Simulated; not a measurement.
# Ni4Gd4, PBE +U: a self-consistent calculation at fixed positions

Program: an electronic-structure code (development build), plane waves with its own PAW datasets. The cell matches entry 1523164 of the Crystallography Open Database, at 1.041 times its volume per atom.

## Input

Lengths are in Å, energies in eV and positions fractional. Keys for the starting density, mixing and convergence are left out.

```yaml
crystal:
  lattice:
    - [1.90745021, 5.23433932, 0.0]
    - [3.81490041, -10.46867863, 0.0]
    - [0.0, 0.0, -4.29936439]
  atoms:
    - { symbol: Ni, position: [0.4295, 0.28525, 0.75] }
    - { symbol: Ni, position: [0.4295, 0.78525, 0.75] }
    - { symbol: Ni, position: [0.5705, 0.21475, 0.25] }
    - { symbol: Ni, position: [0.5705, 0.71475, 0.25] }
    - { symbol: Gd, position: [0.1402, 0.4299, 0.75] }
    - { symbol: Gd, position: [0.1402, 0.9299, 0.75] }
    - { symbol: Gd, position: [0.8598, 0.0701, 0.25] }
    - { symbol: Gd, position: [0.8598, 0.5701, 0.25] }
kpoints:
  mp_grid: { grid: [5, 3, 4], shift: [0.5, 0.0, 0.0] }
magnetization:
  spin_polarized: true
scf:
  occupations: { method: methfessel_paxton, width: 0.1412 }
hamiltonian:
  pseudopotentials: { kind: paw }
  xc: pbe
  hubbard:
    projectors: all-electron-ortho-atomic
    sites: [{ species: Ni, l: d, u_eff: 5.79 }]
basis:
  ecutwfc: 420
```

## Result

- Free energy: -60680.4894 eV per cell, -7585.0612 eV per atom (its zero depends on the PAW datasets)
- Energy extrapolated to zero smearing: -60680.4903 eV per cell
- Valence electrons: 144
- k-points at the start of the run: 24
- Spin: collinear
- Total spin moment of the cell: about 29.0 μB

Electrons near each atom are the smooth valence density's integral over a sphere (radii in Å: Ni 1.38, Gd 1.40). The spheres may overlap, only waves up to 11 Å⁻¹ are summed, and the values aren't ionic charges. The spin moments are the program's own, from other spheres that don't overlap.

| Atom | Electrons | Spin moment, μB |
|---|---|---|
| Ni 1 | 17.70 | -0.03 |
| Ni 2 | 17.70 | -0.03 |
| Ni 3 | 17.70 | -0.03 |
| Ni 4 | 17.70 | -0.03 |
| Gd 5 | 15.65 | 7.01 |
| Gd 6 | 15.65 | 7.01 |
| Gd 7 | 15.65 | 7.01 |
| Gd 8 | 15.65 | 7.01 |

Long-wave Fourier components of the smooth valence density, as its integral over the cell times exp(-iG·r), in electrons:

| h k l | d, Å | Re | Im |
|---|---|---|---|
| 1 -2 0 | 5.234 | 30.5 | 0.00 |
| 1 0 0 | 3.584 | -23.3 | 0.00 |
| 0 2 0 | 3.584 | -23.3 | 0.00 |
| 1 -2 1 | 3.322 | -0.37 | 0.00 |
| 1 -2 -1 | 3.322 | 0.37 | 0.00 |
| 1 0 1 | 2.753 | 52.2 | 0.00 |
| 1 0 -1 | 2.753 | -52.2 | 0.00 |
| 0 2 1 | 2.753 | -52.2 | 0.00 |
| 0 2 -1 | 2.753 | 52.2 | 0.00 |
| 2 -4 0 | 2.617 | -44.4 | 0.00 |
| 2 -2 0 | 2.575 | -43.6 | 0.00 |
| 1 -4 0 | 2.575 | -43.6 | 0.00 |
| 2 -4 1 | 2.236 | -56.3 | 0.00 |
| 2 -4 -1 | 2.236 | 56.3 | 0.00 |

This state isn't known to be the ground state.
